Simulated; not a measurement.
# Sr4Ni4B4, r2SCAN: a self-consistent calculation at fixed positions

Program: an electronic-structure code (development build), plane waves with its own PAW datasets. The cell is a known structure type with other elements put in, at an estimated volume. It was generated, and needn't be a real material.

## Input

Lengths are in Å, energies in eV and positions fractional. Keys for the starting density, mixing and convergence are left out.

```yaml
crystal:
  lattice:
    - [5.313624, 0.0, 0.0]
    - [0.0, 3.873041, 0.0]
    - [0.0, 0.0, 10.577515]
  atoms:
    - { symbol: Sr, position: [0.1194, 0.25, 0.35634] }
    - { symbol: Sr, position: [0.3806, 0.75, 0.85634] }
    - { symbol: Sr, position: [0.6194, 0.25, 0.14366] }
    - { symbol: Sr, position: [0.8806, 0.75, 0.64366] }
    - { symbol: Ni, position: [0.1006, 0.25, 0.04415] }
    - { symbol: Ni, position: [0.3994, 0.75, 0.54415] }
    - { symbol: Ni, position: [0.6006, 0.25, 0.45585] }
    - { symbol: Ni, position: [0.8994, 0.75, 0.95585] }
    - { symbol: B, position: [0.3646, 0.25, 0.62877] }
    - { symbol: B, position: [0.1354, 0.75, 0.12877] }
    - { symbol: B, position: [0.8646, 0.25, 0.87123] }
    - { symbol: B, position: [0.6354, 0.75, 0.37123] }
kpoints:
  mp_grid: { grid: [4, 5, 2], shift: [0.5, 0.0, 0.0] }
magnetization:
  spin_polarized: false
scf:
  occupations: { method: fermi_dirac }
  lower_state_search: "off"
hamiltonian:
  pseudopotentials: { kind: paw }
  xc: r2scan
basis:
  ecutwfc: 500
```

## Result

- Free energy: -38227.4043 eV per cell, -3185.6170 eV per atom (its zero depends on the PAW datasets)
- Energy extrapolated to zero smearing: -38227.3174 eV per cell
- Valence electrons: 124
- k-points at the start of the run: 12
- Spin: not polarised

Electrons near each atom are the smooth valence density's integral over a sphere (radii in Å: Sr 1.40, Ni 1.38, B 1.15). The spheres may overlap, only waves up to 11 Å⁻¹ are summed, and the values aren't ionic charges.

| Atom | Electrons |
|---|---|
| Sr 1 | 8.11 |
| Sr 2 | 8.11 |
| Sr 3 | 8.11 |
| Sr 4 | 8.11 |
| Ni 5 | 17.96 |
| Ni 6 | 17.96 |
| Ni 7 | 17.96 |
| Ni 8 | 17.96 |
| B 9 | 2.50 |
| B 10 | 2.50 |
| B 11 | 2.50 |
| B 12 | 2.50 |

Long-wave Fourier components of the smooth valence density, as its integral over the cell times exp(-iG·r), in electrons:

| h k l | d, Å | Re | Im |
|---|---|---|---|
| 0 0 2 | 5.289 | 48.2 | 0.00 |
| 1 0 1 | 4.748 | 41.2 | 0.00 |
| 1 0 -1 | 4.748 | 41.2 | 0.00 |
| 1 0 2 | 3.748 | -8.93 | 0.00 |
| 1 0 -2 | 3.748 | 8.93 | 0.00 |
| 0 1 1 | 3.637 | -28.9 | 0.00 |
| 0 1 -1 | 3.637 | 28.9 | 0.00 |
| 1 1 1 | 3.001 | -20.4 | 0.00 |
| 1 1 -1 | 3.001 | -20.4 | 0.00 |
| 1 -1 1 | 3.001 | 20.4 | 0.00 |
| 1 -1 -1 | 3.001 | 20.4 | 0.00 |
| 1 0 3 | 2.938 | 38.6 | 0.00 |
| 1 0 -3 | 2.938 | 38.6 | 0.00 |
| 1 1 2 | 2.693 | -7.53 | 0.00 |

This state isn't known to be the ground state.
